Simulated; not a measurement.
# K2H2I4, LDA with spin-orbit coupling: a self-consistent calculation at fixed positions

Program: an electronic-structure code (development build), plane waves with its own PAW datasets. The cell is a known structure type with other elements put in, at an estimated volume. It was generated, and needn't be a real material.

## Input

Lengths are in Å, energies in eV and positions fractional. Keys for the starting density, mixing and convergence are left out.

```yaml
crystal:
  lattice:
    - [-3.570958, 3.570958, 4.288928]
    - [3.570958, -3.570958, 4.288928]
    - [3.570958, 3.570958, -4.288928]
  atoms:
    - { symbol: K, position: [0.25, 0.25, 0.0] }
    - { symbol: K, position: [0.75, 0.75, 0.0] }
    - { symbol: H, position: [0.5, 0.0, 0.5] }
    - { symbol: H, position: [0.0, 0.5, 0.5] }
    - { symbol: I, position: [0.6408, 0.1408, 0.7816] }
    - { symbol: I, position: [0.1408, 0.3592, 0.5] }
    - { symbol: I, position: [0.3592, 0.8592, 0.2184] }
    - { symbol: I, position: [0.8592, 0.6408, 0.5] }
kpoints:
  mp_grid: { grid: [4, 4, 4], shift: [0.0, 0.0, 0.0] }
magnetization:
  noncollinear: true
  spin_orbit: true
scf:
  occupations: { method: gaussian, width: 0.0598 }
hamiltonian:
  pseudopotentials: { kind: paw_fr }
  xc: lda
basis:
  ecutwfc: 420
```

## Result

- Free energy: -32455.3060 eV per cell, -4056.9133 eV per atom (its zero depends on the PAW datasets)
- Energy extrapolated to zero smearing: -32455.3060 eV per cell
- Valence electrons: 88
- k-points at the start of the run: 13
- Spin: spinor wavefunctions, with every site's spin moment under 0.01 μB

Electrons near each atom are the smooth valence density's integral over a sphere (radii in Å: K 1.40, H 0.66, I 1.40). The spheres may overlap, only waves up to 11 Å⁻¹ are summed, and the values aren't ionic charges.

| Atom | Electrons |
|---|---|
| K 1 | 7.85 |
| K 2 | 7.85 |
| H 3 | 1.12 |
| H 4 | 1.12 |
| I 5 | 15.51 |
| I 6 | 15.51 |
| I 7 | 15.51 |
| I 8 | 15.51 |

Long-wave Fourier components of the smooth valence density, as its integral over the cell times exp(-iG·r), in electrons:

| h k l | d, Å | Re | Im |
|---|---|---|---|
| 0 0 1 | 5.050 | -9.88 | 0.00 |
| 1 -1 0 | 5.050 | -9.88 | 0.00 |
| 1 1 -1 | 4.289 | 40.4 | 0.00 |
| 1 -1 1 | 3.571 | 3.60 | 0.00 |
| 1 -1 -1 | 3.571 | 3.60 | 0.00 |
| 1 1 0 | 3.269 | -29.6 | 0.00 |
| 1 1 -2 | 3.269 | -29.6 | 0.00 |
| 0 2 -1 | 3.269 | -29.6 | 0.00 |
| 2 0 -1 | 3.269 | -29.6 | 0.00 |
| 0 1 1 | 2.993 | 30.8 | 0.00 |
| 0 1 -2 | 2.993 | -30.8 | 0.00 |
| 1 0 1 | 2.993 | -30.8 | 0.00 |
| 1 0 -2 | 2.993 | 30.8 | 0.00 |
| 1 -2 0 | 2.993 | -30.8 | 0.00 |

This state isn't known to be the ground state.
